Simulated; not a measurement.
# Rb2Ce2Se4, PBE +U: a self-consistent calculation at fixed positions

Program: an electronic-structure code (development build), plane waves with its own PAW datasets. The cell is a known structure type with other elements put in, at an estimated volume. It was generated, and needn't be a real material.

## Input

Lengths are in Å, energies in eV and positions fractional. Keys for the starting density, mixing and convergence are left out.

```yaml
crystal:
  lattice:
    - [2.1375904, 3.70242693, 0.0]
    - [6.41277121, -3.70242693, 0.0]
    - [-2.1375904, 1.23414568, 7.95572651]
  atoms:
    - { symbol: Rb, position: [0.0, 0.0, 0.0] }
    - { symbol: Rb, position: [0.5, 0.5, 0.0] }
    - { symbol: Ce, position: [0.0, 0.5, 0.5], spin: 1.0 }
    - { symbol: Ce, position: [0.5, 0.0, 0.5], spin: 1.0 }
    - { symbol: Se, position: [0.0, 0.2324, 0.6972] }
    - { symbol: Se, position: [0.5, 0.7324, 0.6972] }
    - { symbol: Se, position: [0.0, 0.7676, 0.3028] }
    - { symbol: Se, position: [0.5, 0.2676, 0.3028] }
kpoints:
  mp_grid: { grid: [4, 3, 3], shift: [0.5, 0.0, 0.5] }
magnetization:
  spin_polarized: true
scf:
  occupations: { method: fermi_dirac, width: 0.0199 }
  lower_state_search: full
hamiltonian:
  pseudopotentials: { kind: paw }
  xc: pbe
  hubbard:
    projectors: all-electron-ortho-atomic
    sites: [{ species: Ce, l: f, u_eff: 6.62 }]
basis:
  ecutwfc: 420
```

## Result

- Free energy: -41574.2971 eV per cell, -5196.7871 eV per atom (its zero depends on the PAW datasets)
- Energy extrapolated to zero smearing: -41574.2971 eV per cell
- Valence electrons: 106
- k-points at the start of the run: 18 (the crystal's symmetry wasn't imposed)
- Spin: collinear
- Total spin moment of the cell: about 0.0 μB

Electrons near each atom are the smooth valence density's integral over a sphere (radii in Å: Rb 1.40, Ce 1.40, Se 1.40). The spheres may overlap, only waves up to 11 Å⁻¹ are summed, and the values aren't ionic charges. The spin moments are the program's own, from other spheres that don't overlap.

| Atom | Electrons | Spin moment, μB |
|---|---|---|
| Rb 1 | 7.45 | 0.00 |
| Rb 2 | 7.45 | 0.00 |
| Ce 3 | 9.28 | -0.98 |
| Ce 4 | 9.28 | 0.98 |
| Se 5 | 15.16 | 0.00 |
| Se 6 | 15.16 | 0.00 |
| Se 7 | 15.16 | 0.00 |
| Se 8 | 15.16 | 0.00 |

Long-wave Fourier components of the smooth valence density, as its integral over the cell times exp(-iG·r), in electrons:

| h k l | d, Å | Re | Im |
|---|---|---|---|
| 0 0 1 | 7.956 | -24.5 | 0.00 |
| 0 0 2 | 3.978 | -16.0 | 0.00 |
| 1 -1 0 | 3.659 | 3.81 | 0.00 |
| 0 2 -1 | 3.659 | 3.81 | 0.00 |
| 1 1 0 | 3.659 | 3.81 | 0.00 |
| 1 -1 1 | 3.536 | -25.5 | 0.00 |
| 0 2 0 | 3.536 | -25.5 | 0.00 |
| 1 1 -1 | 3.536 | -25.5 | 0.00 |
| 1 -1 -1 | 3.146 | 59.6 | 0.00 |
| 0 2 -2 | 3.146 | 59.6 | 0.00 |
| 1 1 1 | 3.146 | 59.6 | 0.00 |
| 1 -1 2 | 2.926 | 21.9 | 0.00 |
| 0 2 1 | 2.926 | 21.9 | 0.00 |
| 1 1 -2 | 2.926 | 21.9 | 0.00 |

This state isn't known to be the ground state. An open f shell has many self-consistent states, and a run often ends in a higher one.
